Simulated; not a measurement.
# V2O4, PBEsol +U: a self-consistent calculation at fixed positions

Program: an electronic-structure code (development build), plane waves with its own PAW datasets. The cell is a known structure type with other elements put in, at an estimated volume. It was generated, and needn't be a real material.

## Input

Lengths are in Å, energies in eV and positions fractional. Keys for the starting density, mixing and convergence are left out.

```yaml
crystal:
  lattice:
    - [4.51421924, 0.0, 0.0]
    - [0.0, 4.51421924, 0.0]
    - [0.0, 0.0, 2.96742959]
  atoms:
    - { symbol: V, position: [0.0, 0.0, 0.0], spin: 2.0 }
    - { symbol: V, position: [0.5, 0.5, 0.5], spin: 2.0 }
    - { symbol: O, position: [0.304, 0.304, 0.0] }
    - { symbol: O, position: [0.696, 0.696, 0.0] }
    - { symbol: O, position: [0.804, 0.196, 0.5] }
    - { symbol: O, position: [0.196, 0.804, 0.5] }
kpoints:
  mp_grid: { grid: [4, 4, 6], shift: [0.0, 0.0, 0.0] }
magnetization:
  spin_polarized: true
scf:
  occupations: { method: fermi_dirac }
hamiltonian:
  pseudopotentials: { kind: paw }
  xc: pbesol
  hubbard:
    sites: [{ species: V, l: d, u_eff: 5.27 }]
    projectors: all-electron-ortho-atomic
basis:
  ecutwfc: 420
```

## Result

- Free energy: -8009.1563 eV per cell, -1334.8594 eV per atom (its zero depends on the PAW datasets)
- Energy extrapolated to zero smearing: -8009.1562 eV per cell
- Valence electrons: 50
- k-points at the start of the run: 24
- Spin: collinear
- Total spin moment of the cell: about 2.0 μB

Electrons near each atom are the smooth valence density's integral over a sphere (radii in Å: V 1.40, O 0.95). The spheres may overlap, only waves up to 11 Å⁻¹ are summed, and the values aren't ionic charges. The spin moments are the program's own, from other spheres that don't overlap.

| Atom | Electrons | Spin moment, μB |
|---|---|---|
| V 1 | 13.14 | 0.90 |
| V 2 | 13.14 | 0.90 |
| O 3 | 5.76 | -0.07 |
| O 4 | 5.76 | -0.07 |
| O 5 | 5.76 | -0.07 |
| O 6 | 5.76 | -0.07 |

Long-wave Fourier components of the smooth valence density, as its integral over the cell times exp(-iG·r), in electrons:

| h k l | d, Å | Re | Im |
|---|---|---|---|
| 1 1 0 | 3.192 | 18.9 | 0.00 |
| 1 -1 0 | 3.192 | 18.9 | 0.00 |
| 0 1 1 | 2.480 | 8.76 | 0.00 |
| 0 1 -1 | 2.480 | 8.76 | 0.00 |
| 1 0 1 | 2.480 | 8.76 | 0.00 |
| 1 0 -1 | 2.480 | 8.76 | 0.00 |
| 0 2 0 | 2.257 | 1.95 | 0.00 |
| 2 0 0 | 2.257 | 1.95 | 0.00 |
| 1 1 1 | 2.173 | -11.9 | 0.00 |
| 1 1 -1 | 2.173 | -11.9 | 0.00 |
| 1 -1 1 | 2.173 | 11.9 | 0.00 |
| 1 -1 -1 | 2.173 | 11.9 | 0.00 |
| 1 2 0 | 2.019 | 7.44 | 0.00 |
| 1 -2 0 | 2.019 | -7.44 | 0.00 |

This state isn't known to be the ground state.
